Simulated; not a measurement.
# Ta2Pt4K4, PBEsol: a self-consistent calculation at fixed positions

Program: an electronic-structure code (development build), plane waves with its own PAW datasets. The cell is a stack of two films. It was generated, and needn't be a real material.

## Input

Lengths are in Å, energies in eV and positions fractional. Keys for the starting density, mixing and convergence are left out.

```yaml
crystal:
  lattice:
    - [4.593152, -0.058171, 0.039757]
    - [-1.871595, -4.129999, -0.045429]
    - [0.165965, 0.132052, 19.910831]
  atoms:
    - { symbol: Ta, position: [0.552353, 0.233004, 0.170899] }
    - { symbol: Ta, position: [0.93579, 0.244161, 0.064725] }
    - { symbol: Pt, position: [0.262019, 0.558286, 0.176151] }
    - { symbol: Pt, position: [0.317642, 0.823092, 0.061399] }
    - { symbol: Pt, position: [0.698229, 0.603488, 0.058178] }
    - { symbol: Pt, position: [0.946906, 0.930841, 0.193006] }
    - { symbol: K, position: [0.855446, 0.396184, 0.335215] }
    - { symbol: K, position: [0.430996, 0.894425, 0.521758] }
    - { symbol: K, position: [0.951526, 0.459676, 0.720941] }
    - { symbol: K, position: [0.369529, 0.903363, 0.909399] }
kpoints:
  mp_grid: { grid: [4, 4, 1], shift: [0.0, 0.0, 0.0] }
magnetization:
  spin_polarized: false
scf:
  occupations: { method: gaussian, width: 0.0347 }
  lower_state_search: "off"
hamiltonian:
  pseudopotentials: { kind: paw }
  xc: pbesol
basis:
  ecutwfc: 420
```

## Result

- Free energy: -75210.7853 eV per cell, -7521.0785 eV per atom (its zero depends on the PAW datasets)
- Energy extrapolated to zero smearing: -75210.7842 eV per cell
- Valence electrons: 134
- k-points at the start of the run: 10
- Spin: not polarised

Electrons near each atom are the smooth valence density's integral over a sphere (radii in Å: Ta 1.40, Pt 1.40, K 1.40). The spheres may overlap, only waves up to 11 Å⁻¹ are summed, and the values aren't ionic charges.

| Atom | Electrons |
|---|---|
| Ta 1 | 11.47 |
| Ta 2 | 11.58 |
| Pt 3 | 17.36 |
| Pt 4 | 17.48 |
| Pt 5 | 17.51 |
| Pt 6 | 17.11 |
| K 7 | 7.81 |
| K 8 | 7.80 |
| K 9 | 7.80 |
| K 10 | 7.83 |

Long-wave Fourier components of the smooth valence density, as its integral over the cell times exp(-iG·r), in electrons:

| h k l | d, Å | Re | Im |
|---|---|---|---|
| 0 0 1 | 19.907 | 57.7 | -54.9 |
| 0 0 2 | 9.954 | 3.28 | -57.7 |
| 0 0 3 | 6.636 | -19.7 | -24.1 |
| 0 0 4 | 4.977 | -1.48 | -1.01 |
| 1 0 0 | 4.207 | 1.56 | -2.71 |
| 0 1 0 | 4.153 | -4.87 | 15.7 |
| 1 0 1 | 4.125 | -1.79 | -7.63 |
| 1 0 -1 | 4.108 | -4.02 | 0.47 |
| 0 1 -1 | 4.077 | -3.94 | 10.2 |
| 0 1 1 | 4.054 | -0.09 | 14.6 |
| 0 0 5 | 3.981 | -2.12 | 0.62 |
| 1 0 2 | 3.889 | -23.7 | -3.00 |
| 1 0 -2 | 3.862 | -17.3 | -1.37 |
| 0 1 -2 | 3.852 | 0.53 | 9.32 |

This state isn't known to be the ground state.
